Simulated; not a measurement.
# ONSnC3H5, a composed functional: a self-consistent calculation at fixed positions

Program: an electronic-structure code (development build), plane waves with its own PAW datasets. The system is an isolated atom, molecule or cluster in a periodic box.

## Input

Lengths are in Å, energies in eV and positions fractional. Keys for the starting density, mixing and convergence are left out.

```yaml
crystal:
  lattice:
    - [11.78133, 0.0, 0.0]
    - [0.0, 10.823113, 0.0]
    - [0.0, 0.0, 12.768495]
  atoms:
    - { symbol: O, position: [0.410614099, 0.358212662, 0.385319932] }
    - { symbol: "N", position: [0.459922589, 0.445444775, 0.317359347] }
    - { symbol: Sn, position: [0.571064694, 0.545139795, 0.384027543] }
    - { symbol: C, position: [0.608531578, 0.528348499, 0.544249769] }
    - { symbol: C, position: [0.495855459, 0.50957401, 0.606360653] }
    - { symbol: C, position: [0.41717738, 0.479328943, 0.650533954] }
    - { symbol: H, position: [0.329077956, 0.397837481, 0.408761173] }
    - { symbol: H, position: [0.643624268, 0.641787338, 0.303636099] }
    - { symbol: H, position: [0.651400549, 0.612638612, 0.568825951] }
    - { symbol: H, position: [0.670922044, 0.460259491, 0.557901859] }
    - { symbol: H, position: [0.34416714, 0.458980381, 0.696363901] }
kpoints:
  mp_grid: { grid: [1, 1, 1], shift: [0.0, 0.0, 0.0] }
magnetization:
  spin_polarized: false
scf:
  occupations: { method: fermi_dirac }
  lower_state_search: "off"
hamiltonian:
  pseudopotentials: { kind: paw }
  xc: { exchange: r2scan, correlation: pbesol }
basis:
  ecutwfc: 500
```

## Result

- Free energy: -7833.0764 eV per cell, -712.0979 eV per atom (its zero depends on the PAW datasets)
- Energy extrapolated to zero smearing: -7833.0764 eV per cell
- Valence electrons: 42
- k-points at the start of the run: 1
- Spin: not polarised

Electrons near each atom are the smooth valence density's integral over a sphere (radii in Å: O 0.95, N 1.02, Sn 1.40, C 1.06, H 0.66). The spheres may overlap, only waves up to 11 Å⁻¹ are summed, and the values aren't ionic charges.

| Atom | Electrons |
|---|---|
| O 1 | 5.86 |
| N 2 | 5.06 |
| Sn 3 | 12.69 |
| C 4 | 4.45 |
| C 5 | 4.69 |
| C 6 | 4.75 |
| H 7 | 0.79 |
| H 8 | 0.66 |
| H 9 | 0.88 |
| H 10 | 0.92 |
| H 11 | 0.87 |

Long-wave Fourier components of the smooth valence density, as its integral over the cell times exp(-iG·r), in electrons:

| h k l | d, Å | Re | Im |
|---|---|---|---|
| 0 0 1 | 12.768 | -28.6 | -10.6 |
| 1 0 0 | 11.781 | -34.8 | 2.43 |
| 0 1 0 | 10.823 | -36.3 | -1.90 |
| 1 0 1 | 8.659 | 25.3 | 6.29 |
| 1 0 -1 | 8.659 | 21.8 | -12.5 |
| 0 1 1 | 8.256 | 23.1 | 8.74 |
| 0 1 -1 | 8.256 | 26.4 | -7.00 |
| 1 1 0 | 7.970 | 23.8 | -1.27 |
| 1 -1 0 | 7.970 | 36.8 | -4.69 |
| 1 1 1 | 6.761 | -16.7 | -1.23 |
| 1 1 -1 | 6.761 | -15.4 | 6.88 |
| 1 -1 1 | 6.761 | -28.6 | -6.07 |
| 1 -1 -1 | 6.761 | -21.1 | 14.6 |
| 0 0 2 | 6.384 | 1.71 | 11.6 |

This state isn't known to be the ground state.
